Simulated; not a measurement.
# Ga, PBE: a self-consistent calculation at fixed positions

Program: an electronic-structure code (development build), plane waves with its own PAW datasets. The system is an isolated atom, molecule or cluster in a periodic box.

## Input

Lengths are in Å, energies in eV and positions fractional. Keys for the starting density, mixing and convergence are left out.

```yaml
crystal:
  lattice:
    - [10.31801, 0.0, 0.0]
    - [0.0, 8.635731, 0.0]
    - [0.0, 0.0, 10.55849]
  atoms:
    - { symbol: Ga, position: [0.689014, 0.393205, 0.310239] }
kpoints:
  mp_grid: { grid: [1, 1, 1], shift: [0.0, 0.0, 0.0] }
magnetization:
  spin_polarized: false
scf:
  occupations: { method: gaussian, width: 0.0184 }
  lower_state_search: "off"
hamiltonian:
  pseudopotentials: { kind: paw }
  xc: pbe
basis:
  ecutwfc: 420
```

## Result

- Free energy: -3780.1263 eV per cell, -3780.1263 eV per atom (its zero depends on the PAW datasets)
- Energy extrapolated to zero smearing: -3780.1170 eV per cell
- Valence electrons: 13
- k-points at the start of the run: 1
- Spin: not polarised

Electrons near each atom are the smooth valence density's integral over a sphere (radii in Å: Ga 1.40). The spheres may overlap, only waves up to 11 Å⁻¹ are summed, and the values aren't ionic charges.

| Atom | Electrons |
|---|---|
| Ga 1 | 11.48 |

Long-wave Fourier components of the smooth valence density, as its integral over the cell times exp(-iG·r), in electrons:

| h k l | d, Å | Re | Im |
|---|---|---|---|
| 0 0 1 | 10.559 | -4.59 | -11.5 |
| 1 0 0 | 10.318 | -4.64 | 11.5 |
| 0 1 0 | 8.636 | -9.61 | -7.63 |
| 1 0 1 | 7.380 | 11.9 | 0.06 |
| 1 0 -1 | 7.380 | -8.63 | -8.23 |
| 0 1 1 | 6.685 | -3.40 | 11.3 |
| 0 1 -1 | 6.685 | 10.2 | -5.88 |
| 1 1 0 | 6.622 | 10.2 | -5.82 |
| 1 -1 0 | 6.622 | -3.34 | -11.3 |
| 1 1 1 | 5.610 | -8.87 | -7.11 |
| 1 1 -1 | 5.610 | 1.57 | 11.3 |
| 1 -1 1 | 5.610 | -8.93 | 7.02 |
| 1 -1 -1 | 5.610 | 11.3 | 1.03 |
| 0 0 2 | 5.279 | -8.08 | 7.63 |

This state isn't known to be the ground state.
